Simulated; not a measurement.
# Ni2O4, HSE06: a self-consistent calculation at fixed positions

Program: an electronic-structure code (development build), plane waves with its own PAW datasets. The cell is a known structure type with other elements put in, at an estimated volume. It was generated, and needn't be a real material.

## Input

Lengths are in Å, energies in eV and positions fractional. Keys for the starting density, mixing and convergence are left out.

```yaml
crystal:
  lattice:
    - [4.314078, 0.0, 0.0]
    - [0.0, 4.314078, 0.0]
    - [0.0, 0.0, 2.983618]
  atoms:
    - { symbol: Ni, position: [0.0, 0.0, 0.0], spin: 2.0 }
    - { symbol: Ni, position: [0.5, 0.5, 0.5], spin: 2.0 }
    - { symbol: O, position: [0.3058, 0.3058, 0.0] }
    - { symbol: O, position: [0.1942, 0.8058, 0.5] }
    - { symbol: O, position: [0.6942, 0.6942, 0.0] }
    - { symbol: O, position: [0.8058, 0.1942, 0.5] }
kpoints:
  mp_grid: { grid: [4, 4, 6], shift: [0, 0, 0] }
magnetization:
  spin_polarized: true
scf:
  occupations: { method: methfessel_paxton, width: 0.0122 }
hamiltonian:
  pseudopotentials: { kind: paw }
  xc: hse06
basis:
  ecutwfc: 420
```

## Result

- Free energy: -13936.7914 eV per cell, -2322.7986 eV per atom (its zero depends on the PAW datasets)
- Energy extrapolated to zero smearing: -13936.7914 eV per cell
- Valence electrons: 60
- k-points at the start of the run: 24
- Spin: collinear
- Total spin moment of the cell: about 2.0 μB

Electrons near each atom are the smooth valence density's integral over a sphere (radii in Å: Ni 1.38, O 0.95). The spheres may overlap, only waves up to 11 Å⁻¹ are summed, and the values aren't ionic charges. The spin moments are the program's own, from other spheres that don't overlap.

| Atom | Electrons | Spin moment, μB |
|---|---|---|
| Ni 1 | 18.73 | 0.74 |
| Ni 2 | 18.73 | 1.07 |
| O 3 | 5.62 | -0.32 |
| O 4 | 5.65 | -0.18 |
| O 5 | 5.51 | 0.74 |
| O 6 | 5.65 | -0.18 |

Long-wave Fourier components of the smooth valence density, as the integral over the cell of the density times exp(-iG·r), in electrons:

| h k l | d, Å | Re | Im |
|---|---|---|---|
| 0 1 0 | 4.314 | 0.04 | -0.10 |
| 1 0 0 | 4.314 | 0.04 | -0.10 |
| 1 1 0 | 3.050 | 29.0 | 0.13 |
| 1 -1 0 | 3.050 | 28.8 | 0.00 |
| 0 0 1 | 2.984 | -0.25 | 0.00 |
| 0 1 1 | 2.454 | 18.9 | -0.13 |
| 0 1 -1 | 2.454 | 18.9 | -0.13 |
| 1 0 1 | 2.454 | 18.9 | -0.13 |
| 1 0 -1 | 2.454 | 18.9 | -0.13 |
| 0 2 0 | 2.157 | 12.1 | -0.01 |
| 2 0 0 | 2.157 | 12.1 | -0.01 |
| 1 1 1 | 2.133 | -11.3 | 0.12 |
| 1 1 -1 | 2.133 | -11.3 | 0.12 |
| 1 -1 1 | 2.133 | 11.5 | 0.00 |

This state isn't known to be the ground state.
